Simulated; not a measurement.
# Cu2CaS2Se, a composed functional: a self-consistent calculation at fixed positions

Program: an electronic-structure code (development build), plane waves with its own PAW datasets. The cell is a crystal's, with a point defect. It was generated, and needn't be a real material.

## Input

Lengths are in Å, energies in eV and positions fractional. Keys for the starting density, mixing and convergence are left out.

```yaml
crystal:
  lattice:
    - [2.141007, 3.70545, 0.002508]
    - [-2.142418, 3.706265, 0.001913]
    - [0.000985, 0.004226, 7.08698]
  atoms:
    - { symbol: Cu, position: [0.332229, 0.334286, 0.378918], spin: 1.0 }
    - { symbol: Cu, position: [0.661912, 0.694871, 0.616002], spin: 1.0 }
    - { symbol: Ca, position: [0.02762, 0.004223, 0.998347] }
    - { symbol: S, position: [0.324181, 0.323502, 0.755419] }
    - { symbol: S, position: [0.668342, 0.672829, 0.253291] }
    - { symbol: Se, position: [0.006696, 0.892292, 0.510304] }
kpoints:
  mp_grid: { grid: [3, 3, 2], shift: [0, 0, 0] }
magnetization:
  spin_polarized: true
scf:
  occupations: { method: fermi_dirac }
hamiltonian:
  pseudopotentials: { kind: paw }
  xc:
    exchange: pbe
    correlation: pbe
    exx: { coeff: 0.229, omega: 0.262 }
basis:
  ecutwfc: 420
```

## Result

The hybrid ran on the mesh above. Its free energy and density were then corrected to a 5×5×3 mesh, by adding the change that a PBE run showed between the two meshes.

- Free energy: -22342.8832 eV per cell, -3723.8139 eV per atom (its zero depends on the PAW datasets)
- Valence electrons: 76
- k-points at the start of the run: 10
- Spin: collinear
- Total spin moment of the cell: about -1.8 μB

Electrons near each atom are the smooth valence density's integral over a sphere (radii in Å: Cu 1.40, Ca 1.40, S 1.32, Se 1.40). The spheres may overlap, only waves up to 11 Å⁻¹ are summed, and the values aren't ionic charges. The spin moments are the program's own, from other spheres that don't overlap.

| Atom | Electrons | Spin moment, μB |
|---|---|---|
| Cu 1 | 18.50 | -0.20 |
| Cu 2 | 18.67 | -0.21 |
| Ca 3 | 8.35 | -0.03 |
| S 4 | 5.31 | -0.26 |
| S 5 | 5.31 | -0.26 |
| Se 6 | 15.30 | -0.33 |

Long-wave Fourier components of the smooth valence density, as its integral over the cell times exp(-iG·r), in electrons:

| h k l | d, Å | Re | Im |
|---|---|---|---|
| 0 0 1 | 7.087 | -32.4 | 0.63 |
| 0 1 0 | 3.709 | -0.56 | 8.68 |
| 1 0 0 | 3.708 | -0.83 | -2.04 |
| 1 1 0 | 3.706 | -5.61 | 7.14 |
| 0 0 2 | 3.543 | 14.0 | -0.94 |
| 0 1 1 | 3.287 | -7.15 | -6.03 |
| 1 0 1 | 3.287 | -6.49 | 0.02 |
| 0 1 -1 | 3.286 | 19.9 | -11.3 |
| 1 1 1 | 3.286 | 20.5 | -9.13 |
| 1 0 -1 | 3.284 | 18.0 | -1.58 |
| 1 1 -1 | 3.282 | -2.46 | -7.89 |
| 1 0 2 | 2.563 | 38.2 | -1.34 |
| 0 1 2 | 2.563 | 38.3 | 3.48 |
| 1 1 2 | 2.563 | -8.10 | 4.86 |

This state isn't known to be the ground state.
